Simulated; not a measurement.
# Yb8Be4, a composed functional: a self-consistent calculation at fixed positions

Program: an electronic-structure code (development build), plane waves with its own PAW datasets. The cell is a known structure type with other elements put in, at an estimated volume. It was generated, and needn't be a real material.

## Input

Lengths are in Å, energies in eV and positions fractional. Keys for the starting density, mixing and convergence are left out.

```yaml
crystal:
  lattice:
    - [6.784292, 0.0, 0.0]
    - [0.0, 4.377158, 0.0]
    - [0.0, 0.0, 8.118045]
  atoms:
    - { symbol: Yb, position: [0.0196, 0.25, 0.6863] }
    - { symbol: Yb, position: [0.4804, 0.75, 0.1863] }
    - { symbol: Yb, position: [0.5196, 0.25, 0.8137] }
    - { symbol: Yb, position: [0.9804, 0.75, 0.3137] }
    - { symbol: Be, position: [0.247, 0.25, 0.404] }
    - { symbol: Be, position: [0.253, 0.75, 0.904] }
    - { symbol: Be, position: [0.747, 0.25, 0.096] }
    - { symbol: Be, position: [0.753, 0.75, 0.596] }
    - { symbol: Yb, position: [0.1545, 0.25, 0.0791] }
    - { symbol: Yb, position: [0.3455, 0.75, 0.5791] }
    - { symbol: Yb, position: [0.6545, 0.25, 0.4209] }
    - { symbol: Yb, position: [0.8455, 0.75, 0.9209] }
kpoints:
  mp_grid: { grid: [3, 4, 3], shift: [0.0, 0.0, 0.5] }
magnetization:
  spin_polarized: false
scf:
  occupations: { method: fermi_dirac }
  lower_state_search: "off"
hamiltonian:
  pseudopotentials: { kind: paw }
  xc: { exchange: { b88: 0.2, slater: 0.8 }, correlation: pbe }
basis:
  ecutwfc: 420
```

## Result

- Free energy: -108737.4303 eV per cell, -9061.4525 eV per atom (its zero depends on the PAW datasets)
- Energy extrapolated to zero smearing: -108737.0438 eV per cell
- Valence electrons: 200
- k-points at the start of the run: 12
- Spin: not polarised

Electrons near each atom are the smooth valence density's integral over a sphere (radii in Å: Yb 1.40, Be 1.31). The spheres may overlap, only waves up to 11 Å⁻¹ are summed, and the values aren't ionic charges.

| Atom | Electrons |
|---|---|
| Yb 1 | 22.14 |
| Yb 2 | 22.14 |
| Yb 3 | 22.14 |
| Yb 4 | 22.14 |
| Be 5 | 1.82 |
| Be 6 | 1.82 |
| Be 7 | 1.82 |
| Be 8 | 1.82 |
| Yb 9 | 22.25 |
| Yb 10 | 22.25 |
| Yb 11 | 22.25 |
| Yb 12 | 22.25 |

Long-wave Fourier components of the smooth valence density, as its integral over the cell times exp(-iG·r), in electrons:

| h k l | d, Å | Re | Im |
|---|---|---|---|
| 1 0 1 | 5.206 | 9.03 | 0.00 |
| 1 0 -1 | 5.206 | 9.03 | 0.00 |
| 0 0 2 | 4.059 | -9.97 | 0.00 |
| 0 1 1 | 3.853 | 30.9 | 0.00 |
| 0 1 -1 | 3.853 | -30.9 | 0.00 |
| 1 0 2 | 3.483 | -52.3 | 0.00 |
| 1 0 -2 | 3.483 | 52.3 | 0.00 |
| 2 0 0 | 3.392 | 39.4 | 0.00 |
| 1 1 1 | 3.350 | -44.7 | 0.00 |
| 1 1 -1 | 3.350 | -44.7 | 0.00 |
| 1 -1 1 | 3.350 | 44.7 | 0.00 |
| 1 -1 -1 | 3.350 | 44.7 | 0.00 |
| 2 0 1 | 3.130 | -14.8 | 0.00 |
| 2 0 -1 | 3.130 | 14.8 | 0.00 |

This state isn't known to be the ground state.
